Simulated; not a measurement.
# O2Br3Li7, PBEsol with spin-orbit coupling: a self-consistent calculation at fixed positions

Program: an electronic-structure code (development build), plane waves with its own PAW datasets. The cell is strained, with displaced atoms. It was generated, and needn't be a real material.

## Input

Lengths are in Å, energies in eV and positions fractional. Keys for the starting density, mixing and convergence are left out.

```yaml
crystal:
  lattice:
    - [0.042015, 4.062237, -0.012968]
    - [4.061261, 0.042015, -0.001423]
    - [2.055448, 2.086852, -10.875593]
  atoms:
    - { symbol: O, position: [0.097906, 0.096918, 0.814359] }
    - { symbol: O, position: [0.895503, 0.905031, 0.187211] }
    - { symbol: Br, position: [0.313884, 0.310668, 0.373508] }
    - { symbol: Br, position: [0.687554, 0.690261, 0.626771] }
    - { symbol: Li, position: [0.593824, 0.085913, 0.814058] }
    - { symbol: Li, position: [0.091291, 0.590155, 0.81288] }
    - { symbol: Li, position: [0.406811, 0.902159, 0.186075] }
    - { symbol: Li, position: [0.905509, 0.408737, 0.185876] }
    - { symbol: Li, position: [0.997312, 0.991095, 0.001617] }
    - { symbol: Br, position: [0.495772, 0.490366, 0.003966] }
    - { symbol: Li, position: [0.181015, 0.18067, 0.62884] }
    - { symbol: Li, position: [0.818332, 0.816665, 0.373401] }
kpoints:
  mp_grid: { grid: [5, 5, 2], shift: [0.0, 0.0, 0.5] }
magnetization:
  noncollinear: true
  spin_orbit: true
scf:
  occupations: { method: fermi_dirac }
hamiltonian:
  pseudopotentials: { kind: paw_fr }
  xc: pbesol
basis:
  ecutwfc: 420
```

## Result

- Free energy: -10768.1984 eV per cell, -897.3499 eV per atom (its zero depends on the PAW datasets)
- Energy extrapolated to zero smearing: -10768.1984 eV per cell
- Valence electrons: 54
- k-points at the start of the run: 25
- Spin: spinor wavefunctions, with every site's spin moment under 0.01 μB

Electrons near each atom are the smooth valence density's integral over a sphere (radii in Å: O 0.95, Br 1.40, Li 1.40). The spheres may overlap, only waves up to 11 Å⁻¹ are summed, and the values aren't ionic charges.

| Atom | Electrons |
|---|---|
| O 1 | 5.62 |
| O 2 | 5.62 |
| Br 3 | 6.10 |
| Br 4 | 6.10 |
| Li 5 | 2.99 |
| Li 6 | 3.00 |
| Li 7 | 3.02 |
| Li 8 | 3.01 |
| Li 9 | 3.01 |
| Br 10 | 6.12 |
| Li 11 | 2.73 |
| Li 12 | 2.72 |

Long-wave Fourier components of the smooth valence density, as its integral over the cell times exp(-iG·r), in electrons:

| h k l | d, Å | Re | Im |
|---|---|---|---|
| 0 0 1 | 10.868 | 5.33 | -0.18 |
| 0 0 2 | 5.434 | -7.40 | -0.26 |
| 1 0 1 | 3.997 | 5.27 | 0.23 |
| 0 1 1 | 3.992 | 5.00 | -0.03 |
| 0 1 0 | 3.991 | 5.27 | -0.05 |
| 1 0 0 | 3.988 | 4.96 | 0.16 |
| 0 0 3 | 3.623 | -2.76 | -0.33 |
| 1 0 2 | 3.553 | 0.17 | 0.04 |
| 0 1 2 | 3.543 | -0.04 | 0.02 |
| 0 1 -1 | 3.541 | -0.64 | -0.28 |
| 1 0 -1 | 3.533 | -0.92 | -0.26 |
| 1 0 3 | 2.977 | -11.8 | -0.06 |
| 0 1 3 | 2.968 | -11.7 | 0.19 |
| 0 1 -2 | 2.967 | -12.0 | -0.28 |

This state isn't known to be the ground state.
